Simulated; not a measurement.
# Li2Be2B2O6, a composed functional: a self-consistent calculation at fixed positions

Program: an electronic-structure code (development build), plane waves with its own PAW datasets. The cell is strained, with displaced atoms. It was generated, and needn't be a real material.

## Input

Lengths are in Å, energies in eV and positions fractional. Keys for the starting density, mixing and convergence are left out.

```yaml
crystal:
  lattice:
    - [4.573125, -0.044525, -0.072539]
    - [2.204985, 3.940925, -0.016093]
    - [1.700471, 1.450269, 5.355511]
  atoms:
    - { symbol: Li, position: [0.75458, 0.123112, 0.168639] }
    - { symbol: Li, position: [0.265961, 0.875632, 0.842514] }
    - { symbol: Be, position: [0.345842, 0.746509, 0.345833] }
    - { symbol: Be, position: [0.645424, 0.27171, 0.649754] }
    - { symbol: B, position: [0.053462, 0.406166, 0.265894] }
    - { symbol: B, position: [0.911024, 0.606067, 0.728321] }
    - { symbol: O, position: [0.122133, 0.687902, 0.207457] }
    - { symbol: O, position: [0.883106, 0.299693, 0.786204] }
    - { symbol: O, position: [0.321856, 0.104748, 0.254301] }
    - { symbol: O, position: [0.661496, 0.901699, 0.74879] }
    - { symbol: O, position: [0.267275, 0.575082, 0.655314] }
    - { symbol: O, position: [0.737459, 0.43665, 0.3454] }
kpoints:
  mp_grid: { grid: [5, 5, 4], shift: [0.0, 0.5, 0.5] }
magnetization:
  spin_polarized: false
scf:
  occupations: { method: cold, width: 0.0561 }
  lower_state_search: "off"
hamiltonian:
  pseudopotentials: { kind: paw }
  xc: { exchange: { b88: 0.24, pbe: 0.76 }, correlation: vwn5 }
basis:
  ecutwfc: 420
```

## Result

- Free energy: -4396.7134 eV per cell, -366.3928 eV per atom (its zero depends on the PAW datasets)
- Energy extrapolated to zero smearing: -4396.7134 eV per cell
- Valence electrons: 52
- k-points at the start of the run: 50
- Spin: not polarised

Electrons near each atom are the smooth valence density's integral over a sphere (radii in Å: Li 1.40, Be 1.31, B 1.15, O 0.95). The spheres may overlap, only waves up to 11 Å⁻¹ are summed, and the values aren't ionic charges.

| Atom | Electrons |
|---|---|
| Li 1 | 3.72 |
| Li 2 | 4.04 |
| Be 3 | 5.00 |
| Be 4 | 5.06 |
| B 5 | 5.76 |
| B 6 | 5.30 |
| O 7 | 6.03 |
| O 8 | 6.03 |
| O 9 | 6.07 |
| O 10 | 6.09 |
| O 11 | 5.96 |
| O 12 | 6.08 |

Long-wave Fourier components of the smooth valence density, as its integral over the cell times exp(-iG·r), in electrons:

| h k l | d, Å | Re | Im |
|---|---|---|---|
| 0 0 1 | 5.375 | -3.15 | -0.04 |
| 1 0 0 | 3.981 | 3.34 | -0.14 |
| 0 1 0 | 3.818 | -4.15 | 0.16 |
| 1 1 1 | 3.714 | -1.62 | 0.54 |
| 1 1 0 | 3.631 | 1.02 | -0.88 |
| 0 1 1 | 3.600 | 2.71 | 0.61 |
| 1 0 1 | 3.413 | -3.26 | -1.08 |
| 1 0 -1 | 3.020 | 7.30 | 0.53 |
| 0 1 -1 | 2.781 | 8.16 | -0.35 |
| 1 1 2 | 2.688 | 17.3 | -0.08 |
| 0 0 2 | 2.687 | -23.1 | -0.06 |
| 1 1 -1 | 2.596 | 0.01 | 0.03 |
| 0 1 2 | 2.541 | 3.35 | 0.69 |
| 1 0 2 | 2.372 | -8.01 | -0.48 |

This state isn't known to be the ground state.
